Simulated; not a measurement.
# Cu10Y2, PBE: a self-consistent calculation at fixed positions

Program: an electronic-structure code (development build), plane waves with its own PAW datasets. The cell is a slab in vacuum. It was generated, and needn't be a real material.

## Input

Lengths are in Å, energies in eV and positions fractional. Keys for the starting density, mixing and convergence are left out.

```yaml
crystal:
  lattice:
    - [4.981364, 0.0, 0.0]
    - [2.510957, -4.349745, 0.0]
    - [0.0, 0.0, 23.51135739]
  atoms:
    - { symbol: Cu, position: [0.276428, 0.396626, 0.45876008] }
    - { symbol: Cu, position: [0.409772, 0.309438, 0.63045015] }
    - { symbol: Cu, position: [0.633029, 0.722731, 0.46229639] }
    - { symbol: Cu, position: [0.658164, 0.690045, 0.6384726] }
    - { symbol: Cu, position: [0.581699, 0.444577, 0.3615274] }
    - { symbol: Cu, position: [0.486753, 0.474354, 0.5513973] }
    - { symbol: Cu, position: [0.993892, 0.524398, 0.36898899] }
    - { symbol: Cu, position: [0.947788, 0.500216, 0.54353963] }
    - { symbol: Cu, position: [0.551249, 0.019117, 0.37365574] }
    - { symbol: Cu, position: [0.478225, 0.997748, 0.53714116] }
    - { symbol: "Y", position: [0.029205, 0.980146, 0.46419764] }
    - { symbol: "Y", position: [0.069777, 0.939065, 0.63215651] }
kpoints:
  mp_grid: { grid: [4, 4, 1], shift: [0.0, 0.0, 0.0] }
magnetization:
  spin_polarized: false
scf:
  occupations: { method: fermi_dirac }
  lower_state_search: "off"
hamiltonian:
  pseudopotentials: { kind: paw }
  xc: pbe
efield:
  axis: 3
  dipole_correction: true
  amplitude: 0.09
basis:
  ecutwfc: 420
```

## Result

- Free energy: -73945.4693 eV per cell, -6162.1224 eV per atom (its zero depends on the PAW datasets)
- Energy extrapolated to zero smearing: -73945.3437 eV per cell
- Valence electrons: 212
- k-points at the start of the run: 10
- Spin: not polarised

Electrons near each atom are the smooth valence density's integral over a sphere (radii in Å: Cu 1.40, Y 1.40). The spheres may overlap, only waves up to 11 Å⁻¹ are summed, and the values aren't ionic charges.

| Atom | Electrons |
|---|---|
| Cu 1 | 18.71 |
| Cu 2 | 18.66 |
| Cu 3 | 18.91 |
| Cu 4 | 18.50 |
| Cu 5 | 18.41 |
| Cu 6 | 18.94 |
| Cu 7 | 18.49 |
| Cu 8 | 18.75 |
| Cu 9 | 18.55 |
| Cu 10 | 18.95 |
| Y 11 | 8.96 |
| Y 12 | 8.88 |

Long-wave Fourier components of the smooth valence density, as its integral over the cell times exp(-iG·r), in electrons:

| h k l | d, Å | Re | Im |
|---|---|---|---|
| 0 0 1 | 23.511 | -172 | -1.78 |
| 0 0 2 | 11.756 | 79.3 | 1.24 |
| 0 0 3 | 7.837 | 9.59 | 2.91 |
| 0 0 4 | 5.878 | -46.0 | -9.79 |
| 0 0 5 | 4.702 | 23.3 | 16.1 |
| 0 1 0 | 4.350 | -46.0 | 2.43 |
| 1 1 0 | 4.332 | -47.2 | 6.02 |
| 1 0 0 | 4.314 | -54.0 | 12.2 |
| 0 1 1 | 4.277 | 32.7 | 1.76 |
| 0 1 -1 | 4.277 | 40.9 | -7.23 |
| 1 1 1 | 4.260 | 45.0 | 1.65 |
| 1 1 -1 | 4.260 | 36.1 | -9.55 |
| 1 0 1 | 4.243 | 49.2 | -12.1 |
| 1 0 -1 | 4.243 | 36.4 | -1.17 |

This state isn't known to be the ground state.
